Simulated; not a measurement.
# Sc2Si3, PBE: a self-consistent calculation at fixed positions

Program: an electronic-structure code (development build), plane waves with its own PAW datasets. The cell is a crystal's, with a point defect. It was generated, and needn't be a real material.

## Input

Lengths are in Å, energies in eV and positions fractional. Keys for the starting density, mixing and convergence are left out.

```yaml
crystal:
  lattice:
    - [5.671445, 3.314869, -0.133041]
    - [-1.850278, 3.245234, 0.018225]
    - [-0.079973, -0.02392, 3.832233]
  atoms:
    - { symbol: Sc, position: [0.012005, 0.009526, 0.0045] }
    - { symbol: Sc, position: [0.494499, 0.504931, 0.009174] }
    - { symbol: Si, position: [0.17053, 0.510129, 0.479907] }
    - { symbol: Si, position: [0.650084, 0.959903, 0.522099] }
    - { symbol: Si, position: [0.332474, 0.002314, 0.498469] }
kpoints:
  mp_grid: { grid: [3, 5, 5], shift: [0.5, 0.5, 0.5] }
magnetization:
  spin_polarized: false
scf:
  occupations: { method: gaussian, width: 0.0154 }
  lower_state_search: "off"
hamiltonian:
  pseudopotentials: { kind: paw }
  xc: pbe
basis:
  ecutwfc: 420
```

## Result

- Free energy: -6180.5438 eV per cell, -1236.1088 eV per atom (its zero depends on the PAW datasets)
- Energy extrapolated to zero smearing: -6180.5436 eV per cell
- Valence electrons: 34
- k-points at the start of the run: 38
- Spin: not polarised

Electrons near each atom are the smooth valence density's integral over a sphere (radii in Å: Sc 1.40, Si 1.40). The spheres may overlap, only waves up to 11 Å⁻¹ are summed, and the values aren't ionic charges.

| Atom | Electrons |
|---|---|
| Sc 1 | 9.49 |
| Sc 2 | 9.61 |
| Si 3 | 3.85 |
| Si 4 | 3.53 |
| Si 5 | 4.20 |

Long-wave Fourier components of the smooth valence density, as its integral over the cell times exp(-iG·r), in electrons:

| h k l | d, Å | Re | Im |
|---|---|---|---|
| 1 0 0 | 6.564 | -1.93 | -3.95 |
| 0 0 1 | 3.830 | 9.40 | -0.66 |
| 0 1 0 | 3.735 | 1.71 | 0.36 |
| 1 0 -1 | 3.369 | 1.25 | 0.55 |
| 2 0 0 | 3.282 | 11.6 | -1.91 |
| 1 1 0 | 3.262 | 11.1 | 0.07 |
| 1 0 1 | 3.250 | 0.40 | 0.42 |
| 1 -1 0 | 3.231 | 11.5 | 1.60 |
| 0 1 1 | 2.688 | -0.69 | -0.01 |
| 0 1 -1 | 2.660 | -0.62 | -0.70 |
| 2 0 -1 | 2.545 | 11.5 | 0.45 |
| 1 -1 -1 | 2.506 | 11.4 | 0.30 |
| 1 1 -1 | 2.498 | 11.4 | -0.46 |
| 2 1 0 | 2.479 | -0.04 | -0.97 |

This state isn't known to be the ground state.
